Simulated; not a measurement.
# ThPb3, a composed functional: a self-consistent calculation at fixed positions

Program: an electronic-structure code (development build), plane waves with its own PAW datasets. The cell matches entry 1538939 of the Crystallography Open Database, at 1.024 times its volume per atom.

## Input

Lengths are in Å, energies in eV and positions fractional. Keys for the starting density, mixing and convergence are left out.

```yaml
crystal:
  lattice:
    - [4.896747, 0.0, 0.0]
    - [0.0, 4.896747, 0.0]
    - [0.0, 0.0, 4.896747]
  atoms:
    - { symbol: Th, position: [0.0, 0.0, 0.0] }
    - { symbol: Pb, position: [0.0, 0.5, 0.5] }
    - { symbol: Pb, position: [0.5, 0.0, 0.5] }
    - { symbol: Pb, position: [0.5, 0.5, 0.0] }
kpoints:
  mp_grid: { grid: [4, 4, 4], shift: [0.5, 0.5, 0.5] }
magnetization:
  spin_polarized: false
scf:
  occupations: { method: fermi_dirac, width: 0.0266 }
  lower_state_search: "off"
hamiltonian:
  pseudopotentials: { kind: paw }
  xc: { exchange: { slater: 0.26, rpw86: 0.74 }, correlation: pbe }
basis:
  ecutwfc: 420
```

## Result

- Free energy: -48777.7220 eV per cell, -12194.4305 eV per atom (its zero depends on the PAW datasets)
- Energy extrapolated to zero smearing: -48777.7153 eV per cell
- Valence electrons: 54
- k-points at the start of the run: 4
- Spin: not polarised

Electrons near each atom are the smooth valence density's integral over a sphere (radii in Å: Th 1.40, Pb 1.40). The spheres may overlap, only waves up to 11 Å⁻¹ are summed, and the values aren't ionic charges.

| Atom | Electrons |
|---|---|
| Th 1 | 8.49 |
| Pb 2 | 12.08 |
| Pb 3 | 12.08 |
| Pb 4 | 12.08 |

Long-wave Fourier components of the smooth valence density, as its integral over the cell times exp(-iG·r), in electrons:

| h k l | d, Å | Re | Im |
|---|---|---|---|
| 0 0 1 | 4.897 | -3.28 | 0.00 |
| 0 1 0 | 4.897 | -3.28 | 0.00 |
| 1 0 0 | 4.897 | -3.28 | 0.00 |
| 0 1 1 | 3.462 | -3.76 | 0.00 |
| 0 1 -1 | 3.462 | -3.76 | 0.00 |
| 1 0 1 | 3.462 | -3.76 | 0.00 |
| 1 0 -1 | 3.462 | -3.76 | 0.00 |
| 1 1 0 | 3.462 | -3.76 | 0.00 |
| 1 -1 0 | 3.462 | -3.76 | 0.00 |
| 1 1 1 | 2.827 | 24.3 | 0.00 |
| 1 1 -1 | 2.827 | 24.3 | 0.00 |
| 1 -1 1 | 2.827 | 24.3 | 0.00 |
| 1 -1 -1 | 2.827 | 24.3 | 0.00 |
| 0 0 2 | 2.448 | 19.7 | 0.00 |

This state isn't known to be the ground state.
